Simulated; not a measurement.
# Nb10In6, revPBE: a self-consistent calculation at fixed positions

Program: an electronic-structure code (development build), plane waves with its own PAW datasets. The cell is a crystal's, with a point defect. It was generated, and needn't be a real material.

## Input

Lengths are in Å, energies in eV and positions fractional. Keys for the starting density, mixing and convergence are left out.

```yaml
crystal:
  lattice:
    - [3.894677, 7.034492, -0.115485]
    - [-4.120876, 7.165088, 0.072563]
    - [-0.130003, -0.017132, 5.722952]
  atoms:
    - { symbol: Nb, position: [0.31892, 0.343429, 0.004705] }
    - { symbol: Nb, position: [0.664989, 0.673578, 0.498511] }
    - { symbol: In, position: [0.666901, 0.666537, 0.99466] }
    - { symbol: Nb, position: [0.336642, 0.324002, 0.502648] }
    - { symbol: Nb, position: [0.251215, 0.747399, 0.260849] }
    - { symbol: Nb, position: [0.244076, 0.001529, 0.749857] }
    - { symbol: Nb, position: [0.00805, 0.248236, 0.269545] }
    - { symbol: Nb, position: [0.752258, 0.241929, 0.754445] }
    - { symbol: Nb, position: [0.759703, 0.994558, 0.25127] }
    - { symbol: Nb, position: [0.999911, 0.758228, 0.757177] }
    - { symbol: Nb, position: [0.607824, 0.389015, 0.264502] }
    - { symbol: In, position: [0.614633, 0.995768, 0.753793] }
    - { symbol: In, position: [0.010074, 0.604676, 0.247092] }
    - { symbol: In, position: [0.386139, 0.622155, 0.741067] }
    - { symbol: In, position: [0.387734, 0.999499, 0.240824] }
    - { symbol: In, position: [0.994626, 0.387747, 0.764096] }
kpoints:
  mp_grid: { grid: [3, 3, 3], shift: [0.0, 0.5, 0.0] }
magnetization:
  spin_polarized: false
scf:
  occupations: { method: methfessel_paxton, width: 0.1863 }
  lower_state_search: "off"
hamiltonian:
  pseudopotentials: { kind: paw }
  xc: revpbe
basis:
  ecutwfc: 420
```

## Result

- Free energy: -79188.4718 eV per cell, -4949.2795 eV per atom (its zero depends on the PAW datasets)
- Energy extrapolated to zero smearing: -79188.4720 eV per cell
- Valence electrons: 208
- k-points at the start of the run: 14
- Spin: not polarised

Electrons near each atom are the smooth valence density's integral over a sphere (radii in Å: Nb 1.40, In 1.40). The spheres may overlap, only waves up to 11 Å⁻¹ are summed, and the values aren't ionic charges.

| Atom | Electrons |
|---|---|
| Nb 1 | 11.34 |
| Nb 2 | 11.32 |
| In 3 | 11.70 |
| Nb 4 | 11.33 |
| Nb 5 | 11.14 |
| Nb 6 | 11.11 |
| Nb 7 | 11.14 |
| Nb 8 | 11.09 |
| Nb 9 | 11.08 |
| Nb 10 | 11.12 |
| Nb 11 | 11.39 |
| In 12 | 11.86 |
| In 13 | 11.88 |
| In 14 | 11.83 |
| In 15 | 11.87 |
| In 16 | 11.85 |

Long-wave Fourier components of the smooth valence density, as its integral over the cell times exp(-iG·r), in electrons:

| h k l | d, Å | Re | Im |
|---|---|---|---|
| 1 1 0 | 7.097 | -12.3 | -0.43 |
| 0 1 0 | 7.072 | -10.5 | 1.32 |
| 1 0 0 | 6.878 | -10.2 | -1.54 |
| 0 0 1 | 5.718 | -0.71 | 0.49 |
| 0 1 1 | 4.530 | -1.10 | 2.54 |
| 1 0 -1 | 4.494 | 4.00 | 0.45 |
| 1 1 -1 | 4.468 | -4.26 | -0.86 |
| 1 1 1 | 4.437 | -1.74 | 1.75 |
| 0 1 -1 | 4.367 | -0.02 | -0.33 |
| 1 0 1 | 4.307 | -0.66 | 0.31 |
| 1 2 0 | 4.132 | -5.72 | 1.84 |
| 2 1 0 | 4.016 | -7.06 | 0.92 |
| 1 -1 0 | 4.003 | -6.11 | 3.38 |
| 2 2 0 | 3.548 | -9.45 | 2.00 |

This state isn't known to be the ground state.
